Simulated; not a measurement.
# Hg2Nd2, PBE +U: a self-consistent calculation at fixed positions

Program: an electronic-structure code (development build), plane waves with its own PAW datasets. The cell matches entry 1523853 of the Crystallography Open Database, at 1.024 times its volume per atom.

## Input

Lengths are in Å, energies in eV and positions fractional. Keys for the starting density, mixing and convergence are left out.

```yaml
crystal:
  lattice:
    - [3.80922758, 3.80922758, 0.0]
    - [3.80922758, -3.80922758, 0.0]
    - [0.0, 0.0, 3.80922758]
  atoms:
    - { symbol: Hg, position: [0.0, 0.0, 0.0] }
    - { symbol: Hg, position: [0.5, 0.5, 0.0] }
    - { symbol: Nd, position: [0.0, 0.5, 0.5], spin: 3.0 }
    - { symbol: Nd, position: [0.5, 0.0, 0.5], spin: 3.0 }
kpoints:
  mp_grid: { grid: [4, 4, 5], shift: [0.5, 0.5, 0.5] }
magnetization:
  spin_polarized: true
scf:
  occupations: { method: methfessel_paxton, width: 0.2853 }
hamiltonian:
  pseudopotentials: { kind: paw }
  xc: pbe
  hubbard:
    projectors: all-electron-ortho-atomic
    sites: [{ species: Nd, l: f, u_eff: 4.69 }]
basis:
  ecutwfc: 420
```

## Result

- Free energy: -42289.4784 eV per cell, -10572.3696 eV per atom (its zero depends on the PAW datasets)
- Energy extrapolated to zero smearing: -42289.4857 eV per cell
- Valence electrons: 68
- k-points at the start of the run: 40 (the crystal's symmetry wasn't imposed)
- Spin: collinear
- Total spin moment of the cell: about 7.2 μB

Electrons near each atom are the smooth valence density's integral over a sphere (radii in Å: Hg 1.40, Nd 1.40). The spheres may overlap, only waves up to 11 Å⁻¹ are summed, and the values aren't ionic charges. The spin moments are the program's own, from other spheres that don't overlap.

| Atom | Electrons | Spin moment, μB |
|---|---|---|
| Hg 1 | 18.66 | 0.04 |
| Hg 2 | 18.66 | 0.04 |
| Nd 3 | 11.44 | 3.27 |
| Nd 4 | 11.44 | 3.27 |

Long-wave Fourier components of the smooth valence density, as its integral over the cell times exp(-iG·r), in electrons:

| h k l | d, Å | Re | Im |
|---|---|---|---|
| 0 0 1 | 3.809 | 12.9 | 0.00 |
| 1 1 0 | 3.809 | 12.9 | 0.00 |
| 1 -1 0 | 3.809 | 12.9 | 0.00 |
| 0 2 0 | 2.693 | 33.7 | 0.00 |
| 1 1 1 | 2.693 | 33.7 | 0.00 |
| 1 1 -1 | 2.693 | 33.7 | 0.00 |
| 1 -1 1 | 2.693 | 33.7 | 0.00 |
| 1 -1 -1 | 2.693 | 33.7 | 0.00 |
| 2 0 0 | 2.693 | 33.7 | 0.00 |
| 0 2 1 | 2.199 | 9.78 | 0.00 |
| 0 2 -1 | 2.199 | 9.78 | 0.00 |
| 2 0 1 | 2.199 | 9.78 | 0.00 |
| 2 0 -1 | 2.199 | 9.78 | 0.00 |
| 0 0 2 | 1.905 | 19.8 | 0.00 |

This state isn't known to be the ground state. An open f shell has many self-consistent states, and a run often ends in a higher one.
